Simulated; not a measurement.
# SrAs2Ni2O8, PBE: a self-consistent calculation at fixed positions

Program: an electronic-structure code (development build), plane waves with its own PAW datasets. The cell is disordered. It was generated, and needn't be a real material.

## Input

Lengths are in Å, energies in eV and positions fractional. Keys for the starting density, mixing and convergence are left out.

```yaml
crystal:
  lattice:
    - [5.803252, -0.255876, 1.07115]
    - [0.734029, 4.734217, 0.100107]
    - [-0.225708, -0.234919, 5.910322]
  atoms:
    - { symbol: Sr, position: [0.003361, 0.131183, 0.65869] }
    - { symbol: As, position: [0.487819, 0.866594, 0.739736] }
    - { symbol: As, position: [0.471841, 0.369494, 0.617562] }
    - { symbol: Ni, position: [0.66579, 0.973808, 0.325884] }
    - { symbol: Ni, position: [0.346894, 0.199591, 0.094137] }
    - { symbol: O, position: [0.754612, 0.823618, 0.962601] }
    - { symbol: O, position: [0.174156, 0.579864, 0.30557] }
    - { symbol: O, position: [0.696933, 0.358185, 0.029482] }
    - { symbol: O, position: [0.96586, 0.212664, 0.206852] }
    - { symbol: O, position: [0.88478, 0.639473, 0.480953] }
    - { symbol: O, position: [0.890774, 0.590794, 0.16188] }
    - { symbol: O, position: [0.113639, 0.681825, 0.927666] }
    - { symbol: O, position: [0.447288, 0.638478, 0.062763] }
kpoints:
  mp_grid: { grid: [3, 4, 3], shift: [0.5, 0.0, 0.0] }
magnetization:
  spin_polarized: false
scf:
  occupations: { method: gaussian, width: 0.1352 }
  lower_state_search: "off"
hamiltonian:
  pseudopotentials: { kind: paw }
  xc: pbe
basis:
  ecutwfc: 420
```

## Result

- Free energy: -29448.0350 eV per cell, -2265.2335 eV per atom (its zero depends on the PAW datasets)
- Energy extrapolated to zero smearing: -29447.9821 eV per cell
- Valence electrons: 124
- k-points at the start of the run: 19
- Spin: not polarised

Electrons near each atom are the smooth valence density's integral over a sphere (radii in Å: Sr 1.40, As 1.40, Ni 1.38, O 0.95). The spheres may overlap, only waves up to 11 Å⁻¹ are summed, and the values aren't ionic charges.

| Atom | Electrons |
|---|---|
| Sr 1 | 8.04 |
| As 2 | 14.05 |
| As 3 | 13.89 |
| Ni 4 | 17.32 |
| Ni 5 | 17.18 |
| O 6 | 5.40 |
| O 7 | 5.29 |
| O 8 | 5.31 |
| O 9 | 5.37 |
| O 10 | 5.38 |
| O 11 | 5.25 |
| O 12 | 5.30 |
| O 13 | 5.33 |

Long-wave Fourier components of the smooth valence density, as its integral over the cell times exp(-iG·r), in electrons:

| h k l | d, Å | Re | Im |
|---|---|---|---|
| 0 0 1 | 5.851 | 9.11 | -10.5 |
| 1 0 0 | 5.804 | -22.4 | 5.91 |
| 0 1 0 | 4.758 | 7.45 | -3.72 |
| 1 0 1 | 4.467 | 6.23 | -19.2 |
| 1 1 0 | 3.909 | -22.2 | 15.6 |
| 1 0 -1 | 3.845 | -8.60 | -0.34 |
| 0 1 -1 | 3.768 | 4.38 | 0.49 |
| 0 1 1 | 3.619 | -9.41 | -3.45 |
| 1 -1 0 | 3.486 | 2.12 | 5.48 |
| 1 1 1 | 3.356 | 8.90 | 8.59 |
| 1 -1 1 | 3.166 | 5.15 | -5.82 |
| 1 1 -1 | 3.155 | -18.1 | -21.6 |
| 0 0 2 | 2.926 | -4.53 | -17.8 |
| 2 0 0 | 2.902 | 11.1 | 8.15 |

This state isn't known to be the ground state.
